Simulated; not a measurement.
# Cr2P2, PBE +U: a self-consistent calculation at fixed positions

Program: an electronic-structure code (development build), plane waves with its own PAW datasets. The cell is a known structure type with other elements put in, at an estimated volume. It was generated, and needn't be a real material.

## Input

Lengths are in Å, energies in eV and positions fractional. Keys for the starting density, mixing and convergence are left out.

```yaml
crystal:
  lattice:
    - [5.01886488, 2.50943244, 2.50943244]
    - [2.50943244, 5.01886488, 2.50943244]
    - [2.50943244, 2.50943244, 5.01886488]
  atoms:
    - { symbol: Cr, position: [0.0, 0.0, 0.0], spin: -0.77 }
    - { symbol: Cr, position: [0.5, 0.5, 0.5], spin: 0.77 }
    - { symbol: P, position: [0.25, 0.25, 0.25] }
    - { symbol: P, position: [0.75, 0.75, 0.75] }
kpoints:
  mp_grid: { grid: [6, 6, 6], shift: [0.5, 0.5, 0.5] }
magnetization:
  spin_polarized: true
scf:
  occupations: { method: fermi_dirac }
  lower_state_search: "off"
hamiltonian:
  pseudopotentials: { kind: paw }
  xc: pbe
  hubbard:
    projectors: all-electron-ortho-atomic
    sites: [{ species: Cr, l: d, u_eff: 6.68 }]
basis:
  ecutwfc: 420
```

## Result

- Free energy: -8260.4686 eV per cell, -2065.1171 eV per atom (its zero depends on the PAW datasets)
- Valence electrons: 38
- Spin: collinear
- Total spin moment of the cell: about 0.0 μB

Electrons near each atom are the smooth valence density's integral over a sphere (radii in Å: Cr 1.40, P 1.39). The spheres may overlap, only waves up to 11 Å⁻¹ are summed, and the values aren't ionic charges. The spin moments are the program's own, from other spheres that don't overlap.

| Atom | Electrons | Spin moment, μB |
|---|---|---|
| Cr 1 | 13.30 | -3.62 |
| Cr 2 | 13.30 | 3.62 |
| P 3 | 4.69 | 0.00 |
| P 4 | 4.69 | 0.00 |

Long-wave Fourier components of the smooth valence density, as the integral over the cell of the density times exp(-iG·r), in electrons:

| h k l | d, Å | Re | Im |
|---|---|---|---|
| 0 1 1 | 2.898 | 15.0 | 0.00 |
| 1 0 1 | 2.898 | 15.0 | 0.00 |
| 1 1 0 | 2.898 | 15.0 | 0.00 |
| 2 2 2 | 2.898 | 15.0 | 0.00 |
| 1 2 1 | 2.509 | 18.6 | 0.00 |
| 2 1 1 | 2.509 | 18.6 | 0.00 |
| 1 1 2 | 2.509 | 18.6 | 0.00 |
| 1 0 -1 | 1.774 | 11.7 | 0.00 |
| 1 -1 0 | 1.774 | 11.7 | 0.00 |
| 0 1 -1 | 1.774 | 11.7 | 0.00 |
| 2 3 3 | 1.774 | 11.7 | 0.00 |
| 3 2 3 | 1.774 | 11.7 | 0.00 |
| 3 3 2 | 1.774 | 11.7 | 0.00 |
| 0 0 2 | 1.513 | 9.59 | 0.00 |

This state isn't known to be the ground state.
